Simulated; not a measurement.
# Ti6Pb4Al2, a composed functional: a self-consistent calculation at fixed positions

Program: an electronic-structure code (development build), plane waves with its own PAW datasets. The cell is a known structure type with other elements put in, then strained and with its atoms displaced. It was generated, and needn't be a real material.

## Input

Lengths are in Å, energies in eV and positions fractional. Keys for the starting density, mixing and convergence are left out.

```yaml
crystal:
  lattice:
    - [1.745417, 3.135156, -0.045621]
    - [-1.761704, 3.144559, 0.017728]
    - [-0.386238, -0.098183, 23.116096]
  atoms:
    - { symbol: Ti, position: [0.988042, 0.019271, 0.001091] }
    - { symbol: Ti, position: [0.98868, 0.003305, 0.499756] }
    - { symbol: Pb, position: [0.342397, 0.336182, 0.570711] }
    - { symbol: Pb, position: [0.673868, 0.658826, 0.068473] }
    - { symbol: Pb, position: [0.339378, 0.329085, 0.92993] }
    - { symbol: Pb, position: [0.643724, 0.671674, 0.429219] }
    - { symbol: Ti, position: [0.33707, 0.322294, 0.130767] }
    - { symbol: Ti, position: [0.680856, 0.647058, 0.62639] }
    - { symbol: Ti, position: [0.322702, 0.334656, 0.367596] }
    - { symbol: Ti, position: [0.668004, 0.663479, 0.870415] }
    - { symbol: Al, position: [0.000539, 0.993397, 0.253735] }
    - { symbol: Al, position: [0.99719, 0.002226, 0.750561] }
kpoints:
  mp_grid: { grid: [6, 6, 1], shift: [0.5, 0.0, 0.5] }
magnetization:
  spin_polarized: false
scf:
  occupations: { method: fermi_dirac }
  lower_state_search: "off"
hamiltonian:
  pseudopotentials: { kind: paw }
  xc: { exchange: r2scan, correlation: pbe }
basis:
  ecutwfc: 500
```

## Result

- Free energy: -63770.1013 eV per cell, -5314.1751 eV per atom (its zero depends on the PAW datasets)
- Energy extrapolated to zero smearing: -63769.9715 eV per cell
- Valence electrons: 134
- k-points at the start of the run: 18
- Spin: not polarised

Electrons near each atom are the smooth valence density's integral over a sphere (radii in Å: Ti 1.40, Pb 1.40, Al 1.40). The spheres may overlap, only waves up to 11 Å⁻¹ are summed, and the values aren't ionic charges.

| Atom | Electrons |
|---|---|
| Ti 1 | 11.28 |
| Ti 2 | 11.21 |
| Pb 3 | 12.88 |
| Pb 4 | 12.83 |
| Pb 5 | 12.82 |
| Pb 6 | 12.79 |
| Ti 7 | 10.92 |
| Ti 8 | 11.11 |
| Ti 9 | 10.95 |
| Ti 10 | 11.00 |
| Al 11 | 1.56 |
| Al 12 | 1.54 |

Long-wave Fourier components of the smooth valence density, as its integral over the cell times exp(-iG·r), in electrons:

| h k l | d, Å | Re | Im |
|---|---|---|---|
| 0 0 1 | 23.105 | -0.03 | -0.35 |
| 0 0 2 | 11.552 | 48.9 | 0.17 |
| 0 0 3 | 7.702 | 0.59 | 0.96 |
| 0 0 4 | 5.776 | -24.9 | -1.75 |
| 0 0 5 | 4.621 | 0.97 | 0.59 |
| 0 0 6 | 3.851 | -11.6 | -0.37 |
| 0 0 7 | 3.301 | 0.55 | -3.09 |
| 1 1 0 | 3.140 | -13.5 | -0.65 |
| 1 1 -1 | 3.115 | -7.87 | -1.01 |
| 1 1 1 | 3.107 | 5.56 | 0.23 |
| 0 1 0 | 3.068 | -14.9 | -1.93 |
| 1 0 0 | 3.054 | -14.6 | 1.24 |
| 0 1 1 | 3.052 | -6.35 | -2.04 |
| 1 0 -1 | 3.041 | 8.27 | 0.33 |

This state isn't known to be the ground state.
